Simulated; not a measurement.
# O2Sn2, PBEsol: a self-consistent calculation at fixed positions

Program: an electronic-structure code (development build), plane waves with its own PAW datasets. The cell matches entry 4124667 of the Crystallography Open Database, at 1.007 times its volume per atom.

## Input

Lengths are in Å, energies in eV and positions fractional. Keys for the starting density, mixing and convergence are left out.

```yaml
crystal:
  lattice:
    - [3.80465508, 0.0, 0.0]
    - [0.0, 3.80465508, 0.0]
    - [0.0, 0.0, 4.82698073]
  atoms:
    - { symbol: O, position: [0.0, 0.0, 0.0] }
    - { symbol: O, position: [0.5, 0.5, 0.0] }
    - { symbol: Sn, position: [0.5, 0.0, 0.2356] }
    - { symbol: Sn, position: [0.0, 0.5, 0.7644] }
kpoints:
  mp_grid: { grid: [5, 5, 4], shift: [0.0, 0.0, 0.0] }
magnetization:
  spin_polarized: false
scf:
  occupations: { method: fermi_dirac }
  lower_state_search: "off"
hamiltonian:
  pseudopotentials: { kind: paw }
  xc: pbesol
basis:
  ecutwfc: 420
```

## Result

- Free energy: -13021.4112 eV per cell, -3255.3528 eV per atom (its zero depends on the PAW datasets)
- Energy extrapolated to zero smearing: -13021.4095 eV per cell
- Valence electrons: 40
- k-points at the start of the run: 18
- Spin: not polarised

Electrons near each atom are the smooth valence density's integral over a sphere (radii in Å: O 0.95, Sn 1.40). The spheres may overlap, only waves up to 11 Å⁻¹ are summed, and the values aren't ionic charges.

| Atom | Electrons |
|---|---|
| O 1 | 5.68 |
| O 2 | 5.68 |
| Sn 3 | 12.25 |
| Sn 4 | 12.25 |

Long-wave Fourier components of the smooth valence density, as its integral over the cell times exp(-iG·r), in electrons:

| h k l | d, Å | Re | Im |
|---|---|---|---|
| 0 0 1 | 4.827 | 12.6 | 0.00 |
| 0 1 1 | 2.988 | 0.00 | -16.1 |
| 0 1 -1 | 2.988 | 0.00 | 16.1 |
| 1 0 1 | 2.988 | 0.00 | 16.1 |
| 1 0 -1 | 2.988 | 0.00 | -16.1 |
| 1 1 0 | 2.690 | -6.47 | 0.00 |
| 1 -1 0 | 2.690 | -6.47 | 0.00 |
| 0 0 2 | 2.413 | -5.31 | 0.00 |
| 1 1 1 | 2.350 | 6.35 | 0.00 |
| 1 1 -1 | 2.350 | 6.35 | 0.00 |
| 1 -1 1 | 2.350 | 6.35 | 0.00 |
| 1 -1 -1 | 2.350 | 6.35 | 0.00 |
| 0 1 2 | 2.038 | 0.00 | -1.85 |
| 0 1 -2 | 2.038 | 0.00 | 1.85 |

This state isn't known to be the ground state.
